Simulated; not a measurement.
# Ca2H2Co2, a composed functional: a self-consistent calculation at fixed positions

Program: an electronic-structure code (development build), plane waves with its own PAW datasets. The cell is a known structure type with other elements put in, then strained and with its atoms displaced. It was generated, and needn't be a real material.

## Input

Lengths are in Å, energies in eV and positions fractional. Keys for the starting density, mixing and convergence are left out.

```yaml
crystal:
  lattice:
    - [3.409858, 0.00496, 0.003584]
    - [0.00496, 3.419835, -0.049365]
    - [0.00787, -0.108418, 7.373722]
  atoms:
    - { symbol: Ca, position: [0.005455, 0.506135, 0.155716] }
    - { symbol: Ca, position: [0.442948, 0.931414, 0.836514] }
    - { symbol: H, position: [0.988288, 0.925071, 0.008608] }
    - { symbol: H, position: [0.554545, 0.521764, 0.041693] }
    - { symbol: Co, position: [0.981915, 0.53155, 0.685789] }
    - { symbol: Co, position: [0.528079, 0.976896, 0.333478] }
kpoints:
  mp_grid: { grid: [5, 5, 3], shift: [0.0, 0.0, 0.0] }
magnetization:
  spin_polarized: false
scf:
  occupations: { method: cold, width: 0.0215 }
  lower_state_search: "off"
hamiltonian:
  pseudopotentials: { kind: paw }
  xc: { exchange: r2scan, correlation: pbe }
basis:
  ecutwfc: 500
```

## Result

- Free energy: -13929.8190 eV per cell, -2321.6365 eV per atom (its zero depends on the PAW datasets)
- Energy extrapolated to zero smearing: -13929.8186 eV per cell
- Valence electrons: 56
- k-points at the start of the run: 38
- Spin: not polarised

Electrons near each atom are the smooth valence density's integral over a sphere (radii in Å: Ca 1.40, H 0.66, Co 1.39). The spheres may overlap, only waves up to 11 Å⁻¹ are summed, and the values aren't ionic charges.

| Atom | Electrons |
|---|---|
| Ca 1 | 8.98 |
| Ca 2 | 8.87 |
| H 3 | 0.75 |
| H 4 | 0.75 |
| Co 5 | 16.28 |
| Co 6 | 16.11 |

Long-wave Fourier components of the smooth valence density, as its integral over the cell times exp(-iG·r), in electrons:

| h k l | d, Å | Re | Im |
|---|---|---|---|
| 0 0 1 | 7.371 | -2.89 | 0.81 |
| 0 0 2 | 3.686 | -20.4 | 1.16 |
| 0 1 0 | 3.419 | -0.57 | 7.95 |
| 1 0 0 | 3.410 | 0.62 | 1.80 |
| 0 1 -1 | 3.136 | 0.59 | 13.1 |
| 1 0 1 | 3.097 | 4.06 | 10.8 |
| 1 0 -1 | 3.092 | -0.43 | -15.9 |
| 0 1 1 | 3.067 | -4.52 | -13.1 |
| 0 1 -2 | 2.544 | 3.33 | -29.7 |
| 1 0 2 | 2.506 | -1.25 | -26.8 |
| 1 0 -2 | 2.500 | -2.51 | 25.1 |
| 0 1 2 | 2.471 | 0.60 | 23.1 |
| 0 0 3 | 2.457 | 13.6 | -5.28 |
| 1 1 0 | 2.418 | -28.7 | -1.56 |

This state isn't known to be the ground state.
